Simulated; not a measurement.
# PbTiO3, r2SCAN: a self-consistent calculation at fixed positions

Program: an electronic-structure code (development build), plane waves with its own PAW datasets. The cell matches entry 2107524 of the Crystallography Open Database, at 0.987 times its volume per atom.

## Input

Lengths are in Å, energies in eV and positions fractional. Keys for the starting density, mixing and convergence are left out.

```yaml
crystal:
  lattice:
    - [3.903735, 0.0, 0.0]
    - [0.0, 3.903735, 0.0]
    - [0.0, 0.0, 4.084332]
  atoms:
    - { symbol: Pb, position: [0.0, 0.0, 0.0] }
    - { symbol: Ti, position: [0.5, 0.5, 0.5325] }
    - { symbol: O, position: [0.5, 0.5, 0.096] }
    - { symbol: O, position: [0.5, 0.0, 0.596] }
    - { symbol: O, position: [0.0, 0.5, 0.596] }
kpoints:
  mp_grid: { grid: [5, 5, 5], shift: [0.0, 0.0, 0.0] }
magnetization:
  spin_polarized: false
scf:
  occupations: { method: tetrahedron }
  lower_state_search: "off"
hamiltonian:
  pseudopotentials: { kind: paw }
  xc: r2scan
basis:
  ecutwfc: 500
```

## Result

- Free energy: -16135.8658 eV per cell, -3227.1732 eV per atom (its zero depends on the PAW datasets)
- Valence electrons: 44
- k-points at the start of the run: 18
- Spin: not polarised

Electrons near each atom are the smooth valence density's integral over a sphere (radii in Å: Pb 1.40, Ti 1.40, O 0.95). The spheres may overlap, only waves up to 11 Å⁻¹ are summed, and the values aren't ionic charges.

| Atom | Electrons |
|---|---|
| Pb 1 | 11.81 |
| Ti 2 | 12.01 |
| O 3 | 5.74 |
| O 4 | 5.75 |
| O 5 | 5.75 |

Long-wave Fourier components of the smooth valence density, as its integral over the cell times exp(-iG·r), in electrons:

| h k l | d, Å | Re | Im |
|---|---|---|---|
| 0 0 1 | 4.084 | -3.27 | 4.65 |
| 0 1 0 | 3.904 | -4.33 | 0.00 |
| 1 0 0 | 3.904 | -4.33 | 0.00 |
| 0 1 1 | 2.822 | 10.1 | 1.08 |
| 0 1 -1 | 2.822 | 10.1 | -1.08 |
| 1 0 1 | 2.822 | 10.1 | 1.08 |
| 1 0 -1 | 2.822 | 10.1 | -1.08 |
| 1 1 0 | 2.760 | 9.20 | 0.00 |
| 1 -1 0 | 2.760 | 9.20 | 0.00 |
| 1 1 1 | 2.287 | 8.79 | -5.06 |
| 1 1 -1 | 2.287 | 8.79 | 5.06 |
| 1 -1 1 | 2.287 | 8.79 | -5.06 |
| 1 -1 -1 | 2.287 | 8.79 | 5.06 |
| 0 0 2 | 2.042 | 12.3 | -10.8 |

This state isn't known to be the ground state.
